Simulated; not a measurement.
# ZnO4C4H4, PBE: a self-consistent calculation at fixed positions

Program: an electronic-structure code (development build), plane waves with its own PAW datasets. The cell is disordered. It was generated, and needn't be a real material.

## Input

Lengths are in Å, energies in eV and positions fractional. Keys for the starting density, mixing and convergence are left out.

```yaml
crystal:
  lattice:
    - [4.884326, 0.542063, 0.788511]
    - [-0.194908, 4.904266, 0.456137]
    - [-2.27309, 0.058801, 5.681017]
  atoms:
    - { symbol: Zn, position: [0.891828, 0.108715, 0.953055] }
    - { symbol: O, position: [0.578345, 0.636302, 0.335661] }
    - { symbol: O, position: [0.815708, 0.934275, 0.52831] }
    - { symbol: C, position: [0.11278, 0.565834, 0.460671] }
    - { symbol: C, position: [0.661082, 0.649512, 0.790504] }
    - { symbol: H, position: [0.830069, 0.241593, 0.306887] }
    - { symbol: H, position: [0.52426, 0.967509, 0.122544] }
    - { symbol: H, position: [0.865022, 0.633537, 0.146226] }
    - { symbol: H, position: [0.785849, 0.329142, 0.548346] }
    - { symbol: C, position: [0.340566, 0.309578, 0.817992] }
    - { symbol: C, position: [0.376225, 0.230302, 0.310159] }
    - { symbol: O, position: [0.298324, 0.713576, 0.96663] }
    - { symbol: O, position: [0.273906, 0.951497, 0.605831] }
kpoints:
  mp_grid: { grid: [4, 4, 3], shift: [0.0, 0.0, 0.5] }
magnetization:
  spin_polarized: false
scf:
  occupations: { method: fermi_dirac }
  lower_state_search: "off"
hamiltonian:
  pseudopotentials: { kind: paw }
  xc: pbe
basis:
  ecutwfc: 420
```

## Result

- Free energy: -6613.2510 eV per cell, -508.7116 eV per atom (its zero depends on the PAW datasets)
- Energy extrapolated to zero smearing: -6613.1285 eV per cell
- Valence electrons: 56
- k-points at the start of the run: 26
- Spin: not polarised

Electrons near each atom are the smooth valence density's integral over a sphere (radii in Å: Zn 1.40, O 0.95, C 1.06, H 0.66). The spheres may overlap, only waves up to 11 Å⁻¹ are summed, and the values aren't ionic charges.

| Atom | Electrons |
|---|---|
| Zn 1 | 10.66 |
| O 2 | 5.19 |
| O 3 | 5.20 |
| C 4 | 2.85 |
| C 5 | 2.87 |
| H 6 | 0.41 |
| H 7 | 0.39 |
| H 8 | 0.42 |
| H 9 | 0.40 |
| C 10 | 2.91 |
| C 11 | 2.85 |
| O 12 | 5.22 |
| O 13 | 5.19 |

Long-wave Fourier components of the smooth valence density, as its integral over the cell times exp(-iG·r), in electrons:

| h k l | d, Å | Re | Im |
|---|---|---|---|
| 0 0 1 | 5.922 | 0.74 | 4.46 |
| 0 1 0 | 4.869 | 7.60 | 3.67 |
| 1 0 0 | 4.829 | 0.05 | 1.30 |
| 1 0 -1 | 4.246 | 1.67 | -3.12 |
| 0 1 1 | 4.031 | 1.96 | 0.69 |
| 1 1 0 | 3.637 | 9.96 | -2.17 |
| 0 1 -1 | 3.539 | 0.36 | -11.0 |
| 1 0 1 | 3.384 | 5.63 | 4.38 |
| 1 -1 0 | 3.252 | 5.61 | 9.40 |
| 1 1 -1 | 3.205 | 10.8 | -4.16 |
| 1 -1 -1 | 3.195 | -2.10 | 9.67 |
| 1 1 1 | 3.003 | 10.8 | 2.54 |
| 0 0 2 | 2.961 | 10.9 | 8.41 |
| 1 0 -2 | 2.828 | 14.0 | 3.16 |

This state isn't known to be the ground state.
